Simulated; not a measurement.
# CdHgO2Cu, r2SCAN +U: a self-consistent calculation at fixed positions

Program: an electronic-structure code (development build), plane waves with its own PAW datasets. The cell is a crystal's, with a point defect. It was generated, and needn't be a real material.

## Input

Lengths are in Å, energies in eV and positions fractional. Keys for the starting density, mixing and convergence are left out.

```yaml
crystal:
  lattice:
    - [3.080542, 1.816764, 0.002263]
    - [3.068774, -1.796538, -0.013559]
    - [0.145105, -0.026485, -6.12644]
  atoms:
    - { symbol: Cd, position: [0.990442, 0.998262, 0.005517] }
    - { symbol: Hg, position: [0.484536, 0.496111, 0.502023] }
    - { symbol: O, position: [0.321766, 0.333866, 0.202852] }
    - { symbol: O, position: [0.64375, 0.677005, 0.791467] }
    - { symbol: Cu, position: [0.682559, 0.901994, 0.308542] }
kpoints:
  mp_grid: { grid: [6, 6, 3], shift: [0.5, 0.5, 0.0] }
magnetization:
  spin_polarized: true
scf:
  occupations: { method: fermi_dirac }
hamiltonian:
  pseudopotentials: { kind: paw }
  xc: r2scan
  hubbard:
    projectors: all-electron-ortho-atomic
    sites: [{ species: Cu, l: d, u_eff: 1.54 }]
basis:
  ecutwfc: 500
```

## Result

- Free energy: -29857.3633 eV per cell, -5971.4727 eV per atom (its zero depends on the PAW datasets)
- Energy extrapolated to zero smearing: -29857.3353 eV per cell
- Valence electrons: 71
- k-points at the start of the run: 54
- Spin: collinear, with every site's spin moment under 0.01 μB

Electrons near each atom are the smooth valence density's integral over a sphere (radii in Å: Cd 1.40, Hg 1.40, O 0.95, Cu 1.40). The spheres may overlap, only waves up to 11 Å⁻¹ are summed, and the values aren't ionic charges.

| Atom | Electrons |
|---|---|
| Cd 1 | 18.70 |
| Hg 2 | 19.01 |
| O 3 | 5.90 |
| O 4 | 5.56 |
| Cu 5 | 20.59 |

Eigenvalues of the Hubbard occupation matrices (spin up; spin down):

- Cu 5 3d: 0.91 0.98 0.99 0.99 0.99; 0.91 0.98 0.99 0.99 0.99

Long-wave Fourier components of the smooth valence density, as its integral over the cell times exp(-iG·r), in electrons:

| h k l | d, Å | Re | Im |
|---|---|---|---|
| 0 0 1 | 6.126 | -2.96 | -16.7 |
| 1 0 0 | 3.124 | -9.96 | 12.6 |
| 0 1 0 | 3.106 | 8.73 | 8.57 |
| 1 1 0 | 3.074 | 9.07 | 9.62 |
| 0 0 2 | 3.063 | 7.70 | 8.41 |
| 0 1 1 | 2.793 | 19.6 | -13.7 |
| 1 0 1 | 2.789 | 30.4 | 1.02 |
| 1 0 -1 | 2.777 | 20.0 | -7.03 |
| 1 1 1 | 2.776 | 18.1 | 8.40 |
| 0 1 -1 | 2.748 | 18.5 | 8.44 |
| 1 1 -1 | 2.720 | -9.17 | -14.2 |
| 0 1 2 | 2.204 | -11.3 | 0.85 |
| 1 1 2 | 2.198 | 29.1 | -10.1 |
| 1 0 2 | 2.193 | -2.38 | -12.4 |

This state isn't known to be the ground state.
